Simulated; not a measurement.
# Se8P2Bi6, r2SCAN: a self-consistent calculation at fixed positions

Program: an electronic-structure code (development build), plane waves with its own PAW datasets. The cell is a known structure type with other elements put in, at an estimated volume. It was generated, and needn't be a real material.

## Input

Lengths are in Å, energies in eV and positions fractional. Keys for the starting density, mixing and convergence are left out.

```yaml
crystal:
  lattice:
    - [8.248055, 0.0, 0.0]
    - [0.0, 7.144238, 0.0]
    - [0.0, 0.0, 6.842807]
  atoms:
    - { symbol: Se, position: [0.5, 0.35974, 0.13075] }
    - { symbol: Se, position: [0.0, 0.64026, 0.63075] }
    - { symbol: Se, position: [0.2565, 0.13423, 0.63259] }
    - { symbol: Se, position: [0.2435, 0.86577, 0.13259] }
    - { symbol: Se, position: [0.7435, 0.13423, 0.63259] }
    - { symbol: Se, position: [0.7565, 0.86577, 0.13259] }
    - { symbol: P, position: [0.5, 0.67035, 0.9906] }
    - { symbol: P, position: [0.0, 0.32965, 0.4906] }
    - { symbol: Bi, position: [0.5, 0.35189, 0.49937] }
    - { symbol: Bi, position: [0.0, 0.64811, 0.99937] }
    - { symbol: Se, position: [0.5, 0.68123, 0.65521] }
    - { symbol: Se, position: [0.0, 0.31877, 0.15521] }
    - { symbol: Bi, position: [0.2536, 0.17207, 0.9864] }
    - { symbol: Bi, position: [0.2464, 0.82793, 0.4864] }
    - { symbol: Bi, position: [0.7464, 0.17207, 0.9864] }
    - { symbol: Bi, position: [0.7536, 0.82793, 0.4864] }
kpoints:
  mp_grid: { grid: [3, 3, 3], shift: [0.5, 0.0, 0.0] }
magnetization:
  spin_polarized: false
scf:
  occupations: { method: cold, width: 0.0186 }
  lower_state_search: "off"
hamiltonian:
  pseudopotentials: { kind: paw }
  xc: r2scan
basis:
  ecutwfc: 500
```

## Result

- Free energy: -119791.1309 eV per cell, -7486.9457 eV per atom (its zero depends on the PAW datasets)
- Energy extrapolated to zero smearing: -119791.1314 eV per cell
- Valence electrons: 228
- k-points at the start of the run: 8
- Spin: not polarised

Electrons near each atom are the smooth valence density's integral over a sphere (radii in Å: Se 1.40, P 1.39, Bi 1.40). The spheres may overlap, only waves up to 11 Å⁻¹ are summed, and the values aren't ionic charges.

| Atom | Electrons |
|---|---|
| Se 1 | 15.31 |
| Se 2 | 15.31 |
| Se 3 | 15.41 |
| Se 4 | 15.41 |
| Se 5 | 15.41 |
| Se 6 | 15.41 |
| P 7 | 4.41 |
| P 8 | 4.41 |
| Bi 9 | 13.00 |
| Bi 10 | 13.00 |
| Se 11 | 15.37 |
| Se 12 | 15.37 |
| Bi 13 | 13.14 |
| Bi 14 | 13.14 |
| Bi 15 | 13.14 |
| Bi 16 | 13.14 |

Long-wave Fourier components of the smooth valence density, as its integral over the cell times exp(-iG·r), in electrons:

| h k l | d, Å | Re | Im |
|---|---|---|---|
| 0 1 0 | 7.144 | 13.1 | 0.00 |
| 1 1 0 | 5.400 | 0.00 | 11.5 |
| 1 -1 0 | 5.400 | 0.00 | -11.5 |
| 1 0 1 | 5.266 | 13.5 | -4.78 |
| 1 0 -1 | 5.266 | 13.5 | 4.78 |
| 0 1 1 | 4.942 | -2.76 | -16.6 |
| 0 1 -1 | 4.942 | 2.76 | -16.6 |
| 1 1 1 | 4.239 | -4.01 | -4.11 |
| 1 1 -1 | 4.239 | -4.01 | 4.11 |
| 1 -1 1 | 4.239 | -4.01 | -4.11 |
| 1 -1 -1 | 4.239 | -4.01 | 4.11 |
| 2 0 0 | 4.124 | -14.7 | 0.00 |
| 0 2 0 | 3.572 | -54.2 | 0.00 |
| 2 1 0 | 3.572 | -87.8 | 0.00 |

This state isn't known to be the ground state.
